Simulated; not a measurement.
# Bi2Zn2S8Li4, a composed functional: a self-consistent calculation at fixed positions

Program: an electronic-structure code (development build), plane waves with its own PAW datasets. The cell is a known structure type with other elements put in, at an estimated volume, with no exact symmetry. It was generated, and needn't be a real material.

## Input

Lengths are in Å, energies in eV and positions fractional. Keys for the starting density, mixing and convergence are left out.

```yaml
crystal:
  lattice:
    - [6.60845396, -0.02605526, -0.02494566]
    - [-0.02736301, 6.89481393, -0.01226351]
    - [-0.13318444, -0.01431505, 8.35014906]
  atoms:
    - { symbol: Bi, position: [0.799383, 0.344575, 0.029872] }
    - { symbol: Bi, position: [0.332186, 0.671652, 0.547408] }
    - { symbol: Zn, position: [0.341297, 0.180749, 0.761518] }
    - { symbol: Zn, position: [0.817723, 0.840459, 0.254063] }
    - { symbol: S, position: [0.151726, 0.32853, 0.029912] }
    - { symbol: S, position: [0.687443, 0.673435, 0.504006] }
    - { symbol: S, position: [0.67846, 0.157942, 0.772491] }
    - { symbol: S, position: [0.179379, 0.812554, 0.286679] }
    - { symbol: S, position: [0.699399, 0.658124, 0.025199] }
    - { symbol: S, position: [0.212081, 0.357622, 0.525578] }
    - { symbol: S, position: [0.699601, 0.161945, 0.254006] }
    - { symbol: S, position: [0.189682, 0.825419, 0.745889] }
    - { symbol: Li, position: [0.311375, 0.167171, 0.277473] }
    - { symbol: Li, position: [0.784914, 0.818168, 0.783947] }
    - { symbol: Li, position: [0.298494, 0.677805, 0.002521] }
    - { symbol: Li, position: [0.818349, 0.32965, 0.50965] }
kpoints:
  mp_grid: { grid: [3, 3, 2], shift: [0.5, 0.5, 0.5] }
magnetization:
  spin_polarized: false
scf:
  occupations: { method: gaussian, width: 0.2997 }
  lower_state_search: "off"
hamiltonian:
  pseudopotentials: { kind: paw }
  xc: { exchange: r2scan, correlation: pbe }
total_charge: 2
basis:
  ecutwfc: 500
```

## Result

- Free energy: -39555.6871 eV per cell, -2472.2304 eV per atom (its zero depends on the PAW datasets)
- Energy extrapolated to zero smearing: -39555.6871 eV per cell
- Valence electrons: 112
- k-points at the start of the run: 9
- Spin: not polarised

Electrons near each atom are the smooth valence density's integral over a sphere (radii in Å: Bi 1.40, Zn 1.40, S 1.32, Li 1.40). The spheres may overlap, only waves up to 11 Å⁻¹ are summed, and the values aren't ionic charges.

| Atom | Electrons |
|---|---|
| Bi 1 | 12.96 |
| Bi 2 | 13.05 |
| Zn 3 | 11.02 |
| Zn 4 | 11.10 |
| S 5 | 5.34 |
| S 6 | 5.32 |
| S 7 | 5.29 |
| S 8 | 5.26 |
| S 9 | 5.47 |
| S 10 | 5.42 |
| S 11 | 5.39 |
| S 12 | 5.48 |
| Li 13 | 2.53 |
| Li 14 | 2.64 |
| Li 15 | 2.50 |
| Li 16 | 2.51 |

Long-wave Fourier components of the smooth valence density, as its integral over the cell times exp(-iG·r), in electrons:

| h k l | d, Å | Re | Im |
|---|---|---|---|
| 0 0 1 | 8.350 | 0.09 | 0.65 |
| 0 1 0 | 6.895 | -3.76 | 1.13 |
| 1 0 0 | 6.607 | -2.92 | 2.23 |
| 0 1 -1 | 5.326 | -10.3 | -16.3 |
| 0 1 1 | 5.307 | 9.02 | -18.6 |
| 1 0 -1 | 5.232 | -11.3 | 30.0 |
| 1 0 1 | 5.132 | 27.4 | 6.55 |
| 1 -1 0 | 4.789 | -2.68 | 0.22 |
| 1 1 0 | 4.751 | 1.83 | 1.93 |
| 1 -1 -1 | 4.176 | -9.21 | -4.91 |
| 0 0 2 | 4.175 | -1.26 | -7.58 |
| 1 1 -1 | 4.160 | -7.71 | -5.13 |
| 1 -1 1 | 4.133 | 0.68 | -13.0 |
| 1 1 1 | 4.100 | -1.05 | -9.16 |

This state isn't known to be the ground state.
